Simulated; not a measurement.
# CaV2Cs2, PBE: a self-consistent calculation at fixed positions

Program: an electronic-structure code (development build), plane waves with its own PAW datasets. The cell is a known structure type with other elements put in, at an estimated volume. It was generated, and needn't be a real material.

## Input

Lengths are in Å, energies in eV and positions fractional. Keys for the starting density, mixing and convergence are left out.

```yaml
crystal:
  lattice:
    - [5.037639, 0.0, 0.0]
    - [-2.51882, 4.362725, 0.0]
    - [0.0, 0.0, 8.194271]
  atoms:
    - { symbol: Ca, position: [0.0, 0.0, 0.0] }
    - { symbol: V, position: [0.3333, 0.6667, 0.6315], spin: 2.0 }
    - { symbol: V, position: [0.6667, 0.3333, 0.3685], spin: 2.0 }
    - { symbol: Cs, position: [0.3333, 0.6667, 0.246] }
    - { symbol: Cs, position: [0.6667, 0.3333, 0.754] }
kpoints:
  mp_grid: { grid: [4, 4, 3], shift: [0.0, 0.0, 0.5] }
magnetization:
  spin_polarized: true
scf:
  occupations: { method: fermi_dirac }
hamiltonian:
  pseudopotentials: { kind: paw }
  xc: pbe
basis:
  ecutwfc: 420
```

## Result

- Free energy: -18973.9188 eV per cell, -3794.7838 eV per atom (its zero depends on the PAW datasets)
- Energy extrapolated to zero smearing: -18973.8139 eV per cell
- Valence electrons: 54
- k-points at the start of the run: 26 (the crystal's symmetry wasn't imposed)
- Spin: collinear
- Total spin moment of the cell: about 0.0 μB

Electrons near each atom are the smooth valence density's integral over a sphere (radii in Å: Ca 1.40, V 1.40, Cs 1.40). The spheres may overlap, only waves up to 11 Å⁻¹ are summed, and the values aren't ionic charges. The spin moments are the program's own, from other spheres that don't overlap.

| Atom | Electrons | Spin moment, μB |
|---|---|---|
| Ca 1 | 8.37 | 0.00 |
| V 2 | 11.79 | 3.26 |
| V 3 | 11.79 | -3.26 |
| Cs 4 | 6.76 | -0.09 |
| Cs 5 | 6.76 | 0.09 |

Long-wave Fourier components of the smooth valence density, as its integral over the cell times exp(-iG·r), in electrons:

| h k l | d, Å | Re | Im |
|---|---|---|---|
| 0 0 1 | 8.194 | -7.15 | 0.00 |
| 0 1 0 | 4.363 | -8.32 | 0.00 |
| 1 -1 0 | 4.363 | -8.34 | 0.00 |
| 1 0 0 | 4.363 | -8.32 | 0.00 |
| 0 0 2 | 4.097 | -4.08 | 0.00 |
| 0 1 1 | 3.851 | 8.10 | 0.00 |
| 0 1 -1 | 3.851 | 17.8 | 0.00 |
| 1 -1 1 | 3.851 | 8.11 | 0.00 |
| 1 -1 -1 | 3.851 | 17.8 | 0.00 |
| 1 0 1 | 3.851 | 17.8 | 0.00 |
| 1 0 -1 | 3.851 | 8.10 | 0.00 |
| 0 1 2 | 2.987 | 23.7 | 0.00 |
| 0 1 -2 | 2.987 | -5.43 | 0.00 |
| 1 -1 2 | 2.987 | 23.7 | 0.00 |

This state isn't known to be the ground state.
